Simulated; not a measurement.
# Mn2TaN2, r2SCAN +U: a self-consistent calculation at fixed positions

Program: an electronic-structure code (development build), plane waves with its own PAW datasets. The cell is a crystal's, with a point defect. It was generated, and needn't be a real material.

## Input

Lengths are in Å, energies in eV and positions fractional. Keys for the starting density, mixing and convergence are left out.

```yaml
crystal:
  lattice:
    - [2.712432, 4.720705, 0.01445]
    - [-2.659493, 4.69014, 0.001561]
    - [0.008667, 0.006216, 3.625845]
  atoms:
    - { symbol: Mn, position: [0.312194, 0.388211, 0.429295] }
    - { symbol: Mn, position: [0.726637, 0.651319, 0.497302] }
    - { symbol: Ta, position: [0.982521, 0.009084, 0.029971] }
    - { symbol: "N", position: [0.5046, 0.518398, 0.007727] }
    - { symbol: "N", position: [0.475057, 0.035288, 0.020505] }
kpoints:
  mp_grid: { grid: [4, 4, 5], shift: [0.0, 0.0, 0.5] }
magnetization:
  spin_polarized: true
scf:
  occupations: { method: gaussian, width: 0.2227 }
hamiltonian:
  pseudopotentials: { kind: paw }
  xc: r2scan
  hubbard:
    projectors: all-electron-ortho-atomic
    sites: [{ species: Mn, l: d, u_eff: 6.67 }]
basis:
  ecutwfc: 500
```

## Result

- Free energy: -18514.5189 eV per cell, -3702.9038 eV per atom (its zero depends on the PAW datasets)
- Energy extrapolated to zero smearing: -18514.4895 eV per cell
- Valence electrons: 53
- k-points at the start of the run: 42
- Spin: collinear
- Total spin moment of the cell: about 7.6 μB

Electrons near each atom are the smooth valence density's integral over a sphere (radii in Å: Mn 1.40, Ta 1.40, N 1.02). The spheres may overlap, only waves up to 11 Å⁻¹ are summed, and the values aren't ionic charges. The spin moments are the program's own, from other spheres that don't overlap.

| Atom | Electrons | Spin moment, μB |
|---|---|---|
| Mn 1 | 13.84 | 4.22 |
| Mn 2 | 13.63 | 4.53 |
| Ta 3 | 10.53 | -0.80 |
| N 4 | 4.57 | -0.41 |
| N 5 | 4.52 | -0.46 |

Long-wave Fourier components of the smooth valence density, as its integral over the cell times exp(-iG·r), in electrons:

| h k l | d, Å | Re | Im |
|---|---|---|---|
| 1 1 0 | 4.705 | -3.49 | 3.44 |
| 1 0 0 | 4.688 | -5.83 | 1.28 |
| 0 1 0 | 4.643 | -7.49 | 1.13 |
| 0 0 1 | 3.626 | -6.18 | -7.24 |
| 1 1 1 | 2.877 | 19.9 | -1.03 |
| 1 0 1 | 2.876 | 0.53 | -0.21 |
| 1 1 -1 | 2.867 | 11.8 | -2.20 |
| 0 1 -1 | 2.861 | 21.2 | -4.99 |
| 1 0 -1 | 2.860 | 7.98 | -2.35 |
| 0 1 1 | 2.854 | 15.6 | -0.94 |
| 2 1 0 | 2.722 | 23.0 | -4.82 |
| 1 2 0 | 2.696 | 17.1 | -5.18 |
| 1 -1 0 | 2.686 | 22.9 | 0.08 |
| 2 2 0 | 2.353 | 2.88 | 3.02 |

This state isn't known to be the ground state.
